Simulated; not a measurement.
# Zn4Pd4Ca3Tl3, r2SCAN: a self-consistent calculation at fixed positions

Program: an electronic-structure code (development build), plane waves with its own PAW datasets. The cell is a stack of two films. It was generated, and needn't be a real material.

## Input

Lengths are in Å, energies in eV and positions fractional. Keys for the starting density, mixing and convergence are left out.

```yaml
crystal:
  lattice:
    - [4.084273, -0.058199, 0.012119]
    - [-0.058199, 4.105921, 0.001778]
    - [0.055946, 0.008208, 18.938021]
  atoms:
    - { symbol: Zn, position: [0.252371, 0.121713, 0.062355] }
    - { symbol: Zn, position: [0.269411, 0.147114, 0.247937] }
    - { symbol: Zn, position: [0.791441, 0.583498, 0.054337] }
    - { symbol: Zn, position: [0.673379, 0.588397, 0.238864] }
    - { symbol: Pd, position: [0.225145, 0.630213, 0.145317] }
    - { symbol: Pd, position: [0.180052, 0.628349, 0.353998] }
    - { symbol: Pd, position: [0.69972, 0.152783, 0.143122] }
    - { symbol: Pd, position: [0.689731, 0.107632, 0.335534] }
    - { symbol: Ca, position: [0.018486, 0.448372, 0.534047] }
    - { symbol: Ca, position: [0.04195, 0.427988, 0.732301] }
    - { symbol: Ca, position: [0.028964, 0.449346, 0.936136] }
    - { symbol: Tl, position: [0.551032, 0.948944, 0.448177] }
    - { symbol: Tl, position: [0.496061, 0.938376, 0.650795] }
    - { symbol: Tl, position: [0.521373, 0.927343, 0.839932] }
kpoints:
  mp_grid: { grid: [5, 5, 1], shift: [0.5, 0.0, 0.5] }
magnetization:
  spin_polarized: false
scf:
  occupations: { method: methfessel_paxton, width: 0.1636 }
  lower_state_search: "off"
hamiltonian:
  pseudopotentials: { kind: paw }
  xc: r2scan
basis:
  ecutwfc: 500
```

## Result

- Free energy: -81089.1423 eV per cell, -5792.0816 eV per atom (its zero depends on the PAW datasets)
- Energy extrapolated to zero smearing: -81089.1394 eV per cell
- Valence electrons: 189
- k-points at the start of the run: 13
- Spin: not polarised

Electrons near each atom are the smooth valence density's integral over a sphere (radii in Å: Zn 1.40, Pd 1.40, Ca 1.40, Tl 1.40). The spheres may overlap, only waves up to 11 Å⁻¹ are summed, and the values aren't ionic charges.

| Atom | Electrons |
|---|---|
| Zn 1 | 11.38 |
| Zn 2 | 11.34 |
| Zn 3 | 11.38 |
| Zn 4 | 11.31 |
| Pd 5 | 17.42 |
| Pd 6 | 17.18 |
| Pd 7 | 17.45 |
| Pd 8 | 17.53 |
| Ca 9 | 8.32 |
| Ca 10 | 8.36 |
| Ca 11 | 8.45 |
| Tl 12 | 11.58 |
| Tl 13 | 11.33 |
| Tl 14 | 11.31 |

Long-wave Fourier components of the smooth valence density, as its integral over the cell times exp(-iG·r), in electrons:

| h k l | d, Å | Re | Im |
|---|---|---|---|
| 0 0 1 | 18.938 | 10.8 | -57.0 |
| 0 0 2 | 9.469 | -20.3 | -11.3 |
| 0 0 3 | 6.313 | 1.38 | -17.6 |
| 0 0 4 | 4.734 | -25.9 | -10.2 |
| 0 1 0 | 4.105 | 1.81 | -1.43 |
| 1 0 0 | 4.083 | -11.2 | -1.57 |
| 0 1 1 | 4.012 | -15.0 | -2.94 |
| 0 1 -1 | 4.011 | -5.12 | -8.99 |
| 1 0 1 | 3.996 | 8.33 | 3.96 |
| 1 0 -1 | 3.986 | 5.45 | -5.64 |
| 0 0 5 | 3.788 | -16.5 | 8.07 |
| 0 1 2 | 3.767 | -11.2 | 8.82 |
| 0 1 -2 | 3.765 | 1.57 | -4.57 |
| 1 0 2 | 3.757 | 10.4 | -0.40 |

This state isn't known to be the ground state.
